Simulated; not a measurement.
# Hg4Si2O8, a composed functional: a self-consistent calculation at fixed positions

Program: an electronic-structure code (development build), plane waves with its own PAW datasets. The cell is a known structure type with other elements put in, then strained and with its atoms displaced. It was generated, and needn't be a real material.

## Input

Lengths are in Å, energies in eV and positions fractional. Keys for the starting density, mixing and convergence are left out.

```yaml
crystal:
  lattice:
    - [-3.935323, 3.91328, 3.623407]
    - [3.895444, -3.943726, 3.613181]
    - [3.957999, 3.966403, -3.656412]
  atoms:
    - { symbol: Hg, position: [0.374878, 0.274501, 0.397653] }
    - { symbol: Hg, position: [0.710774, 0.117039, 0.083962] }
    - { symbol: Hg, position: [0.877054, 0.981612, 0.584252] }
    - { symbol: Hg, position: [0.013496, 0.621407, 0.894041] }
    - { symbol: Si, position: [0.499966, 0.515755, 0.011415] }
    - { symbol: Si, position: [0.245678, 0.736649, 0.502307] }
    - { symbol: O, position: [0.605946, 0.431279, 0.78313] }
    - { symbol: O, position: [0.570641, 0.360702, 0.177467] }
    - { symbol: O, position: [0.647862, 0.834321, 0.206804] }
    - { symbol: O, position: [0.178927, 0.362144, 0.823015] }
    - { symbol: O, position: [0.120747, 0.417908, 0.328944] }
    - { symbol: O, position: [0.209156, 0.888401, 0.303926] }
    - { symbol: O, position: [0.102852, 0.813211, 0.68705] }
    - { symbol: O, position: [0.576334, 0.913472, 0.710933] }
kpoints:
  mp_grid: { grid: [4, 4, 3], shift: [0.5, 0.0, 0.0] }
magnetization:
  spin_polarized: false
scf:
  occupations: { method: fermi_dirac }
  lower_state_search: "off"
hamiltonian:
  pseudopotentials: { kind: paw }
  xc:
    exchange: { pbe: { weight: 1.0, kappa: 0.92, mu: 0.2784 } }
    correlation: pbe
basis:
  ecutwfc: 420
```

## Result

- Free energy: -61518.6611 eV per cell, -4394.1901 eV per atom (its zero depends on the PAW datasets)
- Energy extrapolated to zero smearing: -61518.6516 eV per cell
- Valence electrons: 136
- k-points at the start of the run: 24
- Spin: not polarised

Electrons near each atom are the smooth valence density's integral over a sphere (radii in Å: Hg 1.40, Si 1.40, O 0.95). The spheres may overlap, only waves up to 11 Å⁻¹ are summed, and the values aren't ionic charges.

| Atom | Electrons |
|---|---|
| Hg 1 | 18.57 |
| Hg 2 | 18.59 |
| Hg 3 | 18.55 |
| Hg 4 | 18.48 |
| Si 5 | 4.91 |
| Si 6 | 4.63 |
| O 7 | 5.62 |
| O 8 | 5.66 |
| O 9 | 5.72 |
| O 10 | 5.71 |
| O 11 | 5.69 |
| O 12 | 5.62 |
| O 13 | 5.63 |
| O 14 | 5.67 |

Long-wave Fourier components of the smooth valence density, as its integral over the cell times exp(-iG·r), in electrons:

| h k l | d, Å | Re | Im |
|---|---|---|---|
| 0 0 1 | 5.578 | -0.67 | 0.70 |
| 1 -1 0 | 5.546 | -0.14 | -1.05 |
| 0 1 -1 | 5.352 | 5.63 | 7.81 |
| 1 0 -1 | 5.351 | 4.67 | -6.04 |
| 1 0 0 | 5.308 | 5.09 | 7.57 |
| 0 1 0 | 5.293 | 8.74 | -8.92 |
| 1 -1 1 | 3.940 | -30.6 | -2.29 |
| 1 -1 -1 | 3.926 | -32.0 | 0.89 |
| 1 1 -1 | 3.618 | -1.32 | -0.11 |
| 0 1 -2 | 3.188 | 2.90 | 30.5 |
| 1 0 -2 | 3.184 | -31.2 | 1.30 |
| 1 -2 1 | 3.164 | -35.6 | -4.41 |
| 2 -1 -1 | 3.163 | -2.10 | -36.4 |
| 2 -1 0 | 3.157 | -30.9 | -2.08 |

This state isn't known to be the ground state.
